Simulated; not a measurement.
# Ge4Ca2Be4, r2SCAN: a self-consistent calculation at fixed positions

Program: an electronic-structure code (development build), plane waves with its own PAW datasets. The cell is strained, with displaced atoms. It was generated, and needn't be a real material.

## Input

Lengths are in Å, energies in eV and positions fractional. Keys for the starting density, mixing and convergence are left out.

```yaml
crystal:
  lattice:
    - [4.004111, 0.026565, 0.009802]
    - [0.026565, 3.962399, -0.017297]
    - [0.024189, -0.042683, 9.839417]
  atoms:
    - { symbol: Ge, position: [0.302167, 0.19933, 0.366342] }
    - { symbol: Ge, position: [0.757217, 0.77754, 0.634953] }
    - { symbol: Ca, position: [0.234315, 0.172284, 0.770919] }
    - { symbol: Ca, position: [0.785809, 0.748027, 0.244396] }
    - { symbol: Be, position: [0.276319, 0.271045, 0.110085] }
    - { symbol: Be, position: [0.720498, 0.781934, 0.89361] }
    - { symbol: Ge, position: [0.737062, 0.232906, 0.015427] }
    - { symbol: Ge, position: [0.302819, 0.756091, 0.004825] }
    - { symbol: Be, position: [0.757349, 0.252814, 0.47246] }
    - { symbol: Be, position: [0.256917, 0.75203, 0.505687] }
kpoints:
  mp_grid: { grid: [5, 5, 2], shift: [0.5, 0.0, 0.0] }
magnetization:
  spin_polarized: false
scf:
  occupations: { method: fermi_dirac, width: 0.1351 }
  lower_state_search: "off"
hamiltonian:
  pseudopotentials: { kind: paw }
  xc: r2scan
basis:
  ecutwfc: 500
```

## Result

- Free energy: -21229.1088 eV per cell, -2122.9109 eV per atom (its zero depends on the PAW datasets)
- Energy extrapolated to zero smearing: -21229.0441 eV per cell
- Valence electrons: 84
- k-points at the start of the run: 26
- Spin: not polarised

Electrons near each atom are the smooth valence density's integral over a sphere (radii in Å: Ge 1.40, Ca 1.40, Be 1.31). The spheres may overlap, only waves up to 11 Å⁻¹ are summed, and the values aren't ionic charges.

| Atom | Electrons |
|---|---|
| Ge 1 | 13.28 |
| Ge 2 | 13.10 |
| Ca 3 | 8.54 |
| Ca 4 | 8.56 |
| Be 5 | 2.38 |
| Be 6 | 2.38 |
| Ge 7 | 13.42 |
| Ge 8 | 13.45 |
| Be 9 | 1.92 |
| Be 10 | 1.84 |

Long-wave Fourier components of the smooth valence density, as its integral over the cell times exp(-iG·r), in electrons:

| h k l | d, Å | Re | Im |
|---|---|---|---|
| 0 0 1 | 9.839 | 9.68 | -1.98 |
| 0 0 2 | 4.920 | 8.70 | -1.22 |
| 1 0 0 | 4.004 | -5.82 | 0.99 |
| 0 1 0 | 3.962 | 10.3 | 1.23 |
| 1 0 1 | 3.715 | -5.69 | 1.93 |
| 1 0 -1 | 3.702 | 0.67 | -2.73 |
| 0 1 -1 | 3.686 | 4.05 | -2.74 |
| 0 1 1 | 3.664 | -6.96 | 1.49 |
| 0 0 3 | 3.280 | 31.7 | -3.84 |
| 1 0 2 | 3.113 | 15.3 | -3.22 |
| 0 1 -2 | 3.099 | -20.2 | -2.89 |
| 1 0 -2 | 3.098 | -26.5 | 3.28 |
| 0 1 2 | 3.073 | 16.7 | 1.38 |
| 1 1 0 | 2.835 | -10.1 | -1.23 |

This state isn't known to be the ground state.
